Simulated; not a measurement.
# Ga4CaBaO8, r2SCAN: a self-consistent calculation at fixed positions

Program: an electronic-structure code (development build), plane waves with its own PAW datasets. The cell matches entry 2008101 of the Crystallography Open Database, at 0.993 times its volume per atom.

## Input

Lengths are in Å, energies in eV and positions fractional. Keys for the starting density, mixing and convergence are left out.

```yaml
crystal:
  lattice:
    - [0.0, 0.0, 5.148428]
    - [4.116697, -4.592984, 2.574214]
    - [4.116697, 4.592984, -2.574214]
  atoms:
    - { symbol: Ga, position: [0.6284, 0.1244, 0.4588] }
    - { symbol: Ga, position: [0.294, 0.8756, 0.5412] }
    - { symbol: Ga, position: [0.6284, 0.5412, 0.8756] }
    - { symbol: Ga, position: [0.294, 0.4588, 0.1244] }
    - { symbol: Ca, position: [0.9339, 0.5, 0.5] }
    - { symbol: Ba, position: [0.0, 0.0, 0.0] }
    - { symbol: O, position: [0.2746, 0.1245, 0.4633] }
    - { symbol: O, position: [0.9358, 0.8755, 0.5367] }
    - { symbol: O, position: [0.2746, 0.5367, 0.8755] }
    - { symbol: O, position: [0.9358, 0.4633, 0.1245] }
    - { symbol: O, position: [0.4086, 0.6704, 0.3296] }
    - { symbol: O, position: [0.7494, 0.3296, 0.6704] }
    - { symbol: O, position: [0.581, 0.1872, 0.1872] }
    - { symbol: O, position: [0.581, 0.8128, 0.8128] }
kpoints:
  mp_grid: { grid: [4, 3, 3], shift: [0.0, 0.0, 0.0] }
magnetization:
  spin_polarized: false
scf:
  occupations: { method: tetrahedron }
  lower_state_search: "off"
hamiltonian:
  pseudopotentials: { kind: paw }
  xc: r2scan
basis:
  ecutwfc: 500
```

## Result

- Free energy: -27509.4993 eV per cell, -1964.9642 eV per atom (its zero depends on the PAW datasets)
- Valence electrons: 120
- k-points at the start of the run: 14
- Spin: not polarised

Electrons near each atom are the smooth valence density's integral over a sphere (radii in Å: Ga 1.40, Ca 1.40, Ba 1.40, O 0.95). The spheres may overlap, only waves up to 11 Å⁻¹ are summed, and the values aren't ionic charges.

| Atom | Electrons |
|---|---|
| Ga 1 | 13.49 |
| Ga 2 | 13.49 |
| Ga 3 | 13.49 |
| Ga 4 | 13.49 |
| Ca 5 | 8.46 |
| Ba 6 | 7.35 |
| O 7 | 5.79 |
| O 8 | 5.79 |
| O 9 | 5.79 |
| O 10 | 5.79 |
| O 11 | 5.81 |
| O 12 | 5.81 |
| O 13 | 5.75 |
| O 14 | 5.75 |

Long-wave Fourier components of the smooth valence density, as its integral over the cell times exp(-iG·r), in electrons:

| h k l | d, Å | Re | Im |
|---|---|---|---|
| 0 0 1 | 6.131 | -11.0 | 0.00 |
| 0 1 0 | 6.131 | -11.0 | 0.00 |
| 0 1 -1 | 4.593 | -14.8 | 0.00 |
| 1 0 0 | 4.491 | -13.6 | -0.79 |
| 1 1 -1 | 4.491 | -13.6 | -0.79 |
| 1 0 -1 | 4.365 | 10.8 | 0.14 |
| 1 1 0 | 4.365 | 10.8 | 0.14 |
| 0 1 1 | 4.117 | -38.1 | 0.00 |
| 1 0 1 | 3.164 | -11.8 | -1.06 |
| 1 1 -2 | 3.164 | -11.8 | -1.06 |
| 1 2 -1 | 3.164 | -11.8 | -1.06 |
| 1 -1 0 | 3.164 | -11.8 | -1.06 |
| 0 0 2 | 3.066 | 21.9 | 0.00 |
| 0 2 0 | 3.066 | 21.9 | 0.00 |

This state isn't known to be the ground state.
